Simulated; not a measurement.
# SnCu6O8, LDA: a self-consistent calculation at fixed positions

Program: an electronic-structure code (development build), plane waves with its own PAW datasets. The cell is a known structure type with other elements put in, at an estimated volume. It was generated, and needn't be a real material.

## Input

Lengths are in Å, energies in eV and positions fractional. Keys for the starting density, mixing and convergence are left out.

```yaml
crystal:
  lattice:
    - [0.0, 4.3059, 4.3059]
    - [4.3059, 0.0, 4.3059]
    - [4.3059, 4.3059, 0.0]
  atoms:
    - { symbol: Sn, position: [0.0, 0.0, 0.0] }
    - { symbol: Cu, position: [0.5, 0.0, 0.0] }
    - { symbol: Cu, position: [0.5, 0.0, 0.5] }
    - { symbol: Cu, position: [0.0, 0.5, 0.5] }
    - { symbol: Cu, position: [0.0, 0.5, 0.0] }
    - { symbol: Cu, position: [0.5, 0.5, 0.0] }
    - { symbol: Cu, position: [0.0, 0.0, 0.5] }
    - { symbol: O, position: [0.25, 0.25, 0.25] }
    - { symbol: O, position: [0.75, 0.75, 0.75] }
    - { symbol: O, position: [0.748, 0.252, 0.252] }
    - { symbol: O, position: [0.252, 0.748, 0.252] }
    - { symbol: O, position: [0.252, 0.748, 0.748] }
    - { symbol: O, position: [0.748, 0.252, 0.748] }
    - { symbol: O, position: [0.252, 0.252, 0.748] }
    - { symbol: O, position: [0.748, 0.748, 0.252] }
kpoints:
  mp_grid: { grid: [4, 4, 4], shift: [0.0, 0.0, 0.0] }
magnetization:
  spin_polarized: false
scf:
  occupations: { method: gaussian, width: 0.1404 }
  lower_state_search: "off"
hamiltonian:
  pseudopotentials: { kind: paw }
  xc: lda
basis:
  ecutwfc: 420
```

## Result

- Free energy: -49644.0083 eV per cell, -3309.6006 eV per atom (its zero depends on the PAW datasets)
- Energy extrapolated to zero smearing: -49643.9700 eV per cell
- Valence electrons: 176
- k-points at the start of the run: 8
- Spin: not polarised

Electrons near each atom are the smooth valence density's integral over a sphere (radii in Å: Sn 1.40, Cu 1.40, O 0.95). The spheres may overlap, only waves up to 11 Å⁻¹ are summed, and the values aren't ionic charges.

| Atom | Electrons |
|---|---|
| Sn 1 | 12.56 |
| Cu 2 | 18.59 |
| Cu 3 | 18.59 |
| Cu 4 | 18.59 |
| Cu 5 | 18.59 |
| Cu 6 | 18.59 |
| Cu 7 | 18.59 |
| O 8 | 5.58 |
| O 9 | 5.58 |
| O 10 | 5.60 |
| O 11 | 5.60 |
| O 12 | 5.60 |
| O 13 | 5.60 |
| O 14 | 5.60 |
| O 15 | 5.60 |

Long-wave Fourier components of the smooth valence density, as its integral over the cell times exp(-iG·r), in electrons:

| h k l | d, Å | Re | Im |
|---|---|---|---|
| 0 0 1 | 4.972 | 10.5 | 0.00 |
| 0 1 0 | 4.972 | 10.5 | 0.00 |
| 1 0 0 | 4.972 | 10.5 | 0.00 |
| 1 1 1 | 4.972 | 10.5 | 0.00 |
| 0 1 1 | 4.306 | -22.4 | 0.00 |
| 1 0 1 | 4.306 | -22.4 | 0.00 |
| 1 1 0 | 4.306 | -22.4 | 0.00 |
| 1 2 1 | 3.045 | -20.9 | 0.00 |
| 2 1 1 | 3.045 | -20.9 | 0.00 |
| 0 1 -1 | 3.045 | -20.9 | 0.00 |
| 1 0 -1 | 3.045 | -20.9 | 0.00 |
| 1 1 2 | 3.045 | -20.9 | 0.00 |
| 1 -1 0 | 3.045 | -20.9 | 0.00 |
| 0 1 2 | 2.597 | 7.16 | 0.00 |

This state isn't known to be the ground state.
